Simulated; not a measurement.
# Se4I4As4, PBE: a self-consistent calculation at fixed positions

Program: an electronic-structure code (development build), plane waves with its own PAW datasets. The cell is a slab in vacuum. It was generated, and needn't be a real material.

## Input

Lengths are in Å, energies in eV and positions fractional. Keys for the starting density, mixing and convergence are left out.

```yaml
crystal:
  lattice:
    - [9.607685, 0.0, 0.0]
    - [0.01757, -4.181625, 0.0]
    - [0.0, 0.0, 18.920596]
  atoms:
    - { symbol: Se, position: [0.162935, 0.018211, 0.097196] }
    - { symbol: Se, position: [0.296024, 0.489114, 0.235333] }
    - { symbol: Se, position: [0.805465, 0.968141, 0.003905] }
    - { symbol: Se, position: [0.631952, 0.373257, 0.339518] }
    - { symbol: I, position: [0.877877, 0.410053, 0.178326] }
    - { symbol: I, position: [0.557269, 0.909198, 0.15348] }
    - { symbol: I, position: [0.028937, 0.397975, 0.402499] }
    - { symbol: I, position: [0.365259, 0.908696, 0.426449] }
    - { symbol: As, position: [0.104926, 0.062513, 0.21868] }
    - { symbol: As, position: [0.329359, 0.654653, 0.129308] }
    - { symbol: As, position: [0.814946, 0.701644, 0.354752] }
    - { symbol: As, position: [0.578678, 0.210266, 0.455839] }
kpoints:
  mp_grid: { grid: [2, 4, 1], shift: [0.0, 0.5, 0.0] }
magnetization:
  spin_polarized: false
scf:
  occupations: { method: fermi_dirac }
  lower_state_search: "off"
hamiltonian:
  pseudopotentials: { kind: paw }
  xc: pbe
basis:
  ecutwfc: 420
```

## Result

- Free energy: -71348.7587 eV per cell, -5945.7299 eV per atom (its zero depends on the PAW datasets)
- Energy extrapolated to zero smearing: -71348.5998 eV per cell
- Valence electrons: 192
- k-points at the start of the run: 4
- Spin: not polarised

Electrons near each atom are the smooth valence density's integral over a sphere (radii in Å: Se 1.40, I 1.40, As 1.40). The spheres may overlap, only waves up to 11 Å⁻¹ are summed, and the values aren't ionic charges.

| Atom | Electrons |
|---|---|
| Se 1 | 15.10 |
| Se 2 | 15.17 |
| Se 3 | 14.50 |
| Se 4 | 15.11 |
| I 5 | 15.00 |
| I 6 | 15.10 |
| I 7 | 15.08 |
| I 8 | 15.09 |
| As 9 | 13.82 |
| As 10 | 14.43 |
| As 11 | 13.92 |
| As 12 | 13.89 |

Long-wave Fourier components of the smooth valence density, as the integral over the cell of the density times exp(-iG·r), in electrons:

| h k l | d, Å | Re | Im |
|---|---|---|---|
| 0 0 1 | 18.921 | -0.20 | -125 |
| 1 0 0 | 9.608 | -2.23 | -1.45 |
| 0 0 2 | 9.460 | -6.93 | -2.12 |
| 1 0 1 | 8.566 | 5.96 | -8.31 |
| 1 0 -1 | 8.566 | 25.7 | -6.17 |
| 1 0 2 | 6.741 | -37.0 | 9.67 |
| 1 0 -2 | 6.741 | 21.4 | 16.8 |
| 0 0 3 | 6.307 | -20.9 | -44.8 |
| 1 0 3 | 5.272 | 12.3 | 46.5 |
| 1 0 -3 | 5.272 | 16.0 | 26.6 |
| 2 0 0 | 4.804 | -12.6 | 1.00 |
| 0 0 4 | 4.730 | -29.0 | 42.9 |
| 2 0 1 | 4.656 | -26.2 | 16.0 |
| 2 0 -1 | 4.656 | -21.3 | 1.28 |

This state isn't known to be the ground state.
